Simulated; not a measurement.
# Cs2InAgCl6, HSE06: a self-consistent calculation at fixed positions

Program: an electronic-structure code (development build), plane waves with its own PAW datasets. The cell is strained, with displaced atoms. It was generated, and needn't be a real material.

## Input

Lengths are in Å, energies in eV and positions fractional. Keys for the starting density, mixing and convergence are left out.

```yaml
crystal:
  lattice:
    - [0.062065, 5.269899, 5.180978]
    - [5.251298, 0.059669, 5.183374]
    - [5.223657, 5.244654, 0.08731]
  atoms:
    - { symbol: Cs, position: [0.229422, 0.261164, 0.257983] }
    - { symbol: Cs, position: [0.744706, 0.751186, 0.762429] }
    - { symbol: In, position: [0.992965, 0.983161, 0.01754] }
    - { symbol: Ag, position: [0.489372, 0.510138, 0.49064] }
    - { symbol: Cl, position: [0.725839, 0.28383, 0.238758] }
    - { symbol: Cl, position: [0.235646, 0.752406, 0.277655] }
    - { symbol: Cl, position: [0.240835, 0.762016, 0.728951] }
    - { symbol: Cl, position: [0.802593, 0.23302, 0.754818] }
    - { symbol: Cl, position: [0.231702, 0.218561, 0.764004] }
    - { symbol: Cl, position: [0.77683, 0.741513, 0.245992] }
kpoints:
  mp_grid: { grid: [2, 2, 2], shift: [0, 0, 0] }
magnetization:
  spin_polarized: false
scf:
  occupations: { method: gaussian, width: 0.0597 }
hamiltonian:
  pseudopotentials: { kind: paw }
  xc: hse06
basis:
  ecutwfc: 420
```

## Result

The hybrid ran on the mesh above. Its free energy and density were then corrected to a 3×3×3 mesh, by adding the change that a PBE run showed between the two meshes.

- Free energy: -31041.8472 eV per cell, -3104.1847 eV per atom (its zero depends on the PAW datasets)
- Valence electrons: 92
- k-points at the start of the run: 8
- Spin: not polarised

Electrons near each atom are the smooth valence density's integral over a sphere (radii in Å: Cs 1.40, In 1.40, Ag 1.40, Cl 1.28). The spheres may overlap, only waves up to 11 Å⁻¹ are summed, and the values aren't ionic charges.

| Atom | Electrons |
|---|---|
| Cs 1 | 6.70 |
| Cs 2 | 6.69 |
| In 3 | 11.42 |
| Ag 4 | 18.01 |
| Cl 5 | 6.26 |
| Cl 6 | 6.28 |
| Cl 7 | 6.26 |
| Cl 8 | 6.29 |
| Cl 9 | 6.27 |
| Cl 10 | 6.30 |

Long-wave Fourier components of the smooth valence density, as its integral over the cell times exp(-iG·r), in electrons:

| h k l | d, Å | Re | Im |
|---|---|---|---|
| 1 1 1 | 6.074 | -4.25 | -0.72 |
| 0 1 0 | 5.982 | -5.70 | 2.44 |
| 1 0 0 | 5.978 | -1.77 | -1.05 |
| 0 0 1 | 5.938 | -6.43 | -2.10 |
| 1 0 1 | 5.227 | 25.9 | 5.33 |
| 0 1 1 | 5.206 | 25.8 | 2.02 |
| 1 1 0 | 5.137 | 26.0 | -1.28 |
| 1 1 2 | 3.700 | 22.6 | 1.75 |
| 2 1 1 | 3.694 | 23.3 | 6.77 |
| 1 2 1 | 3.689 | 22.7 | -1.38 |
| 1 -1 0 | 3.677 | 22.7 | 0.21 |
| 0 1 -1 | 3.634 | 21.8 | -4.57 |
| 1 0 -1 | 3.626 | 21.8 | 2.41 |
| 2 1 2 | 3.171 | -4.49 | -2.04 |

This state isn't known to be the ground state.
